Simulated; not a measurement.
# GeSnF5, LC-ωPBE: a self-consistent calculation at fixed positions

Program: an electronic-structure code (development build), plane waves with its own PAW datasets. The cell is a crystal's, with a point defect. It was generated, and needn't be a real material.

## Input

Lengths are in Å, energies in eV and positions fractional. Keys for the starting density, mixing and convergence are left out.

```yaml
crystal:
  lattice:
    - [4.6096, 0.026169, 0.015941]
    - [-0.617217, 4.690176, -0.103839]
    - [-0.631756, -0.864981, 4.734959]
  atoms:
    - { symbol: Ge, position: [0.997581, 0.968888, 0.922966] }
    - { symbol: Sn, position: [0.501825, 0.546005, 0.493111] }
    - { symbol: F, position: [0.073662, 0.725824, 0.646641] }
    - { symbol: F, position: [0.746636, 0.078612, 0.764904] }
    - { symbol: F, position: [0.24833, 0.255138, 0.96419] }
    - { symbol: F, position: [0.255504, 0.925675, 0.249412] }
    - { symbol: F, position: [0.931963, 0.264168, 0.270867] }
kpoints:
  mp_grid: { grid: [2, 2, 2], shift: [0, 0, 0] }
magnetization:
  spin_polarized: false
scf:
  occupations: { method: fermi_dirac }
hamiltonian:
  pseudopotentials: { kind: paw }
  xc: lc_wpbe
basis:
  ecutwfc: 420
```

## Result

The hybrid ran on the mesh above. Its free energy and density were then corrected to a 4×4×4 mesh, by adding the change that a PBE run showed between the two meshes.

- Free energy: -14361.2567 eV per cell, -2051.6081 eV per atom (its zero depends on the PAW datasets)
- Valence electrons: 63
- k-points at the start of the run: 8
- Spin: not polarised

Electrons near each atom are the smooth valence density's integral over a sphere (radii in Å: Ge 1.40, Sn 1.40, F 0.96). The spheres may overlap, only waves up to 11 Å⁻¹ are summed, and the values aren't ionic charges.

| Atom | Electrons |
|---|---|
| Ge 1 | 16.58 |
| Sn 2 | 11.76 |
| F 3 | 6.83 |
| F 4 | 7.00 |
| F 5 | 6.89 |
| F 6 | 6.72 |
| F 7 | 6.71 |

Long-wave Fourier components of the smooth valence density, as its integral over the cell times exp(-iG·r), in electrons:

| h k l | d, Å | Re | Im |
|---|---|---|---|
| 0 0 1 | 4.717 | 1.79 | 4.80 |
| 0 1 0 | 4.600 | 10.5 | -1.42 |
| 1 0 0 | 4.519 | 12.0 | -6.13 |
| 0 1 -1 | 3.682 | 23.5 | -14.4 |
| 1 0 -1 | 3.548 | 20.3 | -7.92 |
| 1 -1 0 | 3.500 | 12.6 | 1.17 |
| 1 0 1 | 3.038 | 7.17 | 0.10 |
| 0 1 1 | 3.006 | 12.4 | -4.51 |
| 1 1 0 | 3.004 | 19.7 | -0.50 |
| 1 -1 1 | 2.856 | 7.32 | 4.40 |
| 1 1 -1 | 2.853 | 13.9 | -0.15 |
| 1 -1 -1 | 2.768 | 8.06 | -6.17 |
| 0 0 2 | 2.359 | 0.13 | 6.97 |
| 1 1 1 | 2.302 | -21.3 | 3.90 |

This state isn't known to be the ground state.
